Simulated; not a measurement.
# BaZn2As2O8, r2SCAN: a self-consistent calculation at fixed positions

Program: an electronic-structure code (development build), plane waves with its own PAW datasets. The cell is a known structure type with other elements put in, then strained and with its atoms displaced. It was generated, and needn't be a real material.

## Input

Lengths are in Å, energies in eV and positions fractional. Keys for the starting density, mixing and convergence are left out.

```yaml
crystal:
  lattice:
    - [5.077986, 0.004325, 0.006994]
    - [-2.535247, 4.388307, -0.014107]
    - [0.00844, -2.946138, 7.945295]
  atoms:
    - { symbol: Ba, position: [0.985524, 0.952433, 0.000925] }
    - { symbol: Zn, position: [0.176133, 0.376755, 0.506467] }
    - { symbol: Zn, position: [0.845312, 0.652334, 0.502048] }
    - { symbol: As, position: [0.46255, 0.864935, 0.273461] }
    - { symbol: As, position: [0.591448, 0.211088, 0.72484] }
    - { symbol: O, position: [0.353705, 0.700552, 0.034587] }
    - { symbol: O, position: [0.704273, 0.329915, 0.935009] }
    - { symbol: O, position: [0.114162, 0.563012, 0.341335] }
    - { symbol: O, position: [0.751143, 0.923426, 0.344406] }
    - { symbol: O, position: [0.436751, 0.223006, 0.358] }
    - { symbol: O, position: [0.84397, 0.422295, 0.642054] }
    - { symbol: O, position: [0.190096, 0.077146, 0.645731] }
    - { symbol: O, position: [0.550379, 0.760563, 0.630173] }
kpoints:
  mp_grid: { grid: [4, 5, 3], shift: [0.0, 0.0, 0.0] }
magnetization:
  spin_polarized: false
scf:
  occupations: { method: fermi_dirac }
  lower_state_search: "off"
hamiltonian:
  pseudopotentials: { kind: paw }
  xc: r2scan
basis:
  ecutwfc: 500
```

## Result

- Free energy: -26891.8062 eV per cell, -2068.6005 eV per atom (its zero depends on the PAW datasets)
- Energy extrapolated to zero smearing: -26891.8062 eV per cell
- Valence electrons: 112
- k-points at the start of the run: 31
- Spin: not polarised

Electrons near each atom are the smooth valence density's integral over a sphere (radii in Å: Ba 1.40, Zn 1.40, As 1.40, O 0.95). The spheres may overlap, only waves up to 11 Å⁻¹ are summed, and the values aren't ionic charges.

| Atom | Electrons |
|---|---|
| Ba 1 | 7.31 |
| Zn 2 | 11.73 |
| Zn 3 | 11.90 |
| As 4 | 16.64 |
| As 5 | 16.27 |
| O 6 | 5.58 |
| O 7 | 5.73 |
| O 8 | 5.71 |
| O 9 | 6.21 |
| O 10 | 5.74 |
| O 11 | 6.07 |
| O 12 | 5.70 |
| O 13 | 5.67 |

Long-wave Fourier components of the smooth valence density, as its integral over the cell times exp(-iG·r), in electrons:

| h k l | d, Å | Re | Im |
|---|---|---|---|
| 0 0 1 | 7.938 | -28.4 | 0.69 |
| 1 0 0 | 4.326 | -11.6 | 5.13 |
| 0 1 -1 | 4.321 | -11.0 | 7.88 |
| 1 -1 0 | 4.316 | -13.8 | -1.23 |
| 1 -1 1 | 4.128 | 14.0 | 1.80 |
| 1 0 -1 | 4.127 | 7.89 | -1.94 |
| 0 1 0 | 4.113 | -0.05 | 0.26 |
| 0 0 2 | 3.969 | 2.81 | -0.32 |
| 0 1 -2 | 3.542 | -20.5 | 4.91 |
| 1 0 1 | 3.538 | -16.3 | 2.62 |
| 1 -1 -1 | 3.527 | -22.2 | -2.09 |
| 1 -1 2 | 3.237 | 19.9 | -1.99 |
| 1 0 -2 | 3.232 | 27.1 | -2.28 |
| 0 1 1 | 3.220 | 29.2 | -3.98 |

This state isn't known to be the ground state.
